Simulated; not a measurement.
# S8Yb4Cd2, PBE: a self-consistent calculation at fixed positions

Program: an electronic-structure code (development build), plane waves with its own PAW datasets. The cell matches entry 1537162 of the Crystallography Open Database, at 0.983 times its volume per atom.

## Input

Lengths are in Å, energies in eV and positions fractional. Keys for the starting density, mixing and convergence are left out.

```yaml
crystal:
  lattice:
    - [0.0, 5.504281, 5.504281]
    - [5.504281, 0.0, 5.504281]
    - [5.504281, 5.504281, 0.0]
  atoms:
    - { symbol: S, position: [0.377, 0.377, 0.377] }
    - { symbol: S, position: [0.381, 0.873, 0.873] }
    - { symbol: S, position: [0.377, 0.377, 0.869] }
    - { symbol: S, position: [0.873, 0.381, 0.873] }
    - { symbol: S, position: [0.869, 0.377, 0.377] }
    - { symbol: S, position: [0.873, 0.873, 0.873] }
    - { symbol: S, position: [0.377, 0.869, 0.377] }
    - { symbol: S, position: [0.873, 0.873, 0.381] }
    - { symbol: Yb, position: [0.625, 0.625, 0.625] }
    - { symbol: Yb, position: [0.125, 0.625, 0.625] }
    - { symbol: Yb, position: [0.625, 0.625, 0.125] }
    - { symbol: Yb, position: [0.625, 0.125, 0.625] }
    - { symbol: Cd, position: [0.0, 0.0, 0.0] }
    - { symbol: Cd, position: [0.25, 0.25, 0.25] }
kpoints:
  mp_grid: { grid: [3, 3, 3], shift: [0.0, 0.0, 0.0] }
magnetization:
  spin_polarized: false
scf:
  occupations: { method: fermi_dirac }
  lower_state_search: "off"
hamiltonian:
  pseudopotentials: { kind: paw }
  xc: pbe
basis:
  ecutwfc: 420
```

## Result

- Free energy: -78924.2848 eV per cell, -5637.4489 eV per atom (its zero depends on the PAW datasets)
- Energy extrapolated to zero smearing: -78923.9209 eV per cell
- Valence electrons: 184
- k-points at the start of the run: 4
- Spin: not polarised

Electrons near each atom are the smooth valence density's integral over a sphere (radii in Å: S 1.32, Yb 1.40, Cd 1.40). The spheres may overlap, only waves up to 11 Å⁻¹ are summed, and the values aren't ionic charges.

| Atom | Electrons |
|---|---|
| S 1 | 5.40 |
| S 2 | 5.40 |
| S 3 | 5.40 |
| S 4 | 5.40 |
| S 5 | 5.40 |
| S 6 | 5.40 |
| S 7 | 5.40 |
| S 8 | 5.40 |
| Yb 9 | 22.01 |
| Yb 10 | 22.01 |
| Yb 11 | 22.01 |
| Yb 12 | 22.01 |
| Cd 13 | 18.91 |
| Cd 14 | 18.91 |

Long-wave Fourier components of the smooth valence density, as its integral over the cell times exp(-iG·r), in electrons:

| h k l | d, Å | Re | Im |
|---|---|---|---|
| 0 1 0 | 6.356 | -13.0 | 13.0 |
| 1 0 0 | 6.356 | -13.0 | 13.0 |
| 0 0 1 | 6.356 | -13.0 | 13.0 |
| 1 1 1 | 6.356 | -13.0 | -13.0 |
| 0 1 -1 | 3.892 | 30.8 | 0.00 |
| 1 0 -1 | 3.892 | 30.8 | 0.00 |
| 1 1 2 | 3.892 | 30.8 | 0.00 |
| 1 2 1 | 3.892 | 30.8 | 0.00 |
| 1 -1 0 | 3.892 | 30.8 | 0.00 |
| 2 1 1 | 3.892 | 30.8 | 0.00 |
| 0 2 1 | 3.319 | 38.6 | 38.6 |
| 1 2 0 | 3.319 | 38.6 | 38.6 |
| 2 0 1 | 3.319 | 38.6 | 38.6 |
| 2 1 0 | 3.319 | 38.6 | 38.6 |

This state isn't known to be the ground state.
